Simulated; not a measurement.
# CuO6TeBa2, r2SCAN +U: a self-consistent calculation at fixed positions

Program: an electronic-structure code (development build), plane waves with its own PAW datasets. The cell is strained, with displaced atoms. It was generated, and needn't be a real material.

## Input

Lengths are in Å, energies in eV and positions fractional. Keys for the starting density, mixing and convergence are left out.

```yaml
crystal:
  lattice:
    - [-0.017689, 5.653165, 0.104533]
    - [5.387041, -0.017689, -0.096754]
    - [2.759467, 2.736934, -4.260575]
  atoms:
    - { symbol: Cu, position: [0.994938, 0.959423, 0.022502] }
    - { symbol: O, position: [0.244006, 0.309489, 0.955966] }
    - { symbol: O, position: [0.258005, 0.737244, 0.951271] }
    - { symbol: O, position: [0.76016, 0.74822, 0.995359] }
    - { symbol: O, position: [0.728268, 0.269058, 0.987322] }
    - { symbol: Te, position: [0.505926, 0.519269, 0.963003] }
    - { symbol: O, position: [0.276406, 0.301285, 0.423095] }
    - { symbol: O, position: [0.726484, 0.708242, 0.564863] }
    - { symbol: Ba, position: [0.750905, 0.211826, 0.566871] }
    - { symbol: Ba, position: [0.24774, 0.73482, 0.529539] }
kpoints:
  mp_grid: { grid: [4, 4, 4], shift: [0.0, 0.0, 0.0] }
magnetization:
  spin_polarized: true
scf:
  occupations: { method: fermi_dirac, width: 0.0781 }
hamiltonian:
  pseudopotentials: { kind: paw }
  xc: r2scan
  hubbard:
    projectors: all-electron-ortho-atomic
    sites: [{ species: Cu, l: d, u_eff: 6.02 }]
    double_counting: amf
basis:
  ecutwfc: 500
```

## Result

- Free energy: -28969.0602 eV per cell, -2896.9060 eV per atom (its zero depends on the PAW datasets)
- Energy extrapolated to zero smearing: -28969.0602 eV per cell
- Valence electrons: 91
- k-points at the start of the run: 36
- Spin: collinear
- Total spin moment of the cell: about 1.0 μB

Electrons near each atom are the smooth valence density's integral over a sphere (radii in Å: Cu 1.40, O 0.95, Te 1.40, Ba 1.40). The spheres may overlap, only waves up to 11 Å⁻¹ are summed, and the values aren't ionic charges. The spin moments are the program's own, from other spheres that don't overlap.

| Atom | Electrons | Spin moment, μB |
|---|---|---|
| Cu 1 | 18.61 | 0.86 |
| O 2 | 5.86 | 0.02 |
| O 3 | 5.91 | 0.02 |
| O 4 | 5.82 | 0.01 |
| O 5 | 5.85 | 0.01 |
| Te 6 | 16.12 | 0.00 |
| O 7 | 5.75 | 0.01 |
| O 8 | 5.99 | 0.01 |
| Ba 9 | 7.49 | 0.00 |
| Ba 10 | 7.51 | 0.00 |

Eigenvalues of the Hubbard occupation matrices (spin up; spin down):

- Cu 1 3d: 0.98 0.99 0.99 0.99 1.00; 0.14 0.99 0.99 1.00 1.00

Long-wave Fourier components of the smooth valence density, as its integral over the cell times exp(-iG·r), in electrons:

| h k l | d, Å | Re | Im |
|---|---|---|---|
| 1 0 0 | 4.792 | 2.34 | 0.90 |
| 1 0 1 | 4.630 | 2.13 | -3.34 |
| 0 1 1 | 4.626 | 0.30 | 0.10 |
| 0 1 0 | 4.481 | -1.29 | 6.10 |
| 0 0 1 | 4.260 | 27.7 | 6.97 |
| 1 -1 0 | 3.909 | 26.2 | 0.32 |
| 1 1 1 | 3.887 | 26.4 | 7.04 |
| 1 -1 -1 | 2.957 | 21.5 | -0.19 |
| 1 1 0 | 2.872 | 20.6 | 5.89 |
| 1 1 2 | 2.871 | 19.2 | 2.29 |
| 2 0 1 | 2.825 | 20.1 | -4.79 |
| 1 -1 1 | 2.809 | 18.5 | -4.99 |
| 0 2 1 | 2.692 | 19.0 | 5.34 |
| 1 0 -1 | 2.576 | 8.34 | 4.72 |

This state isn't known to be the ground state.
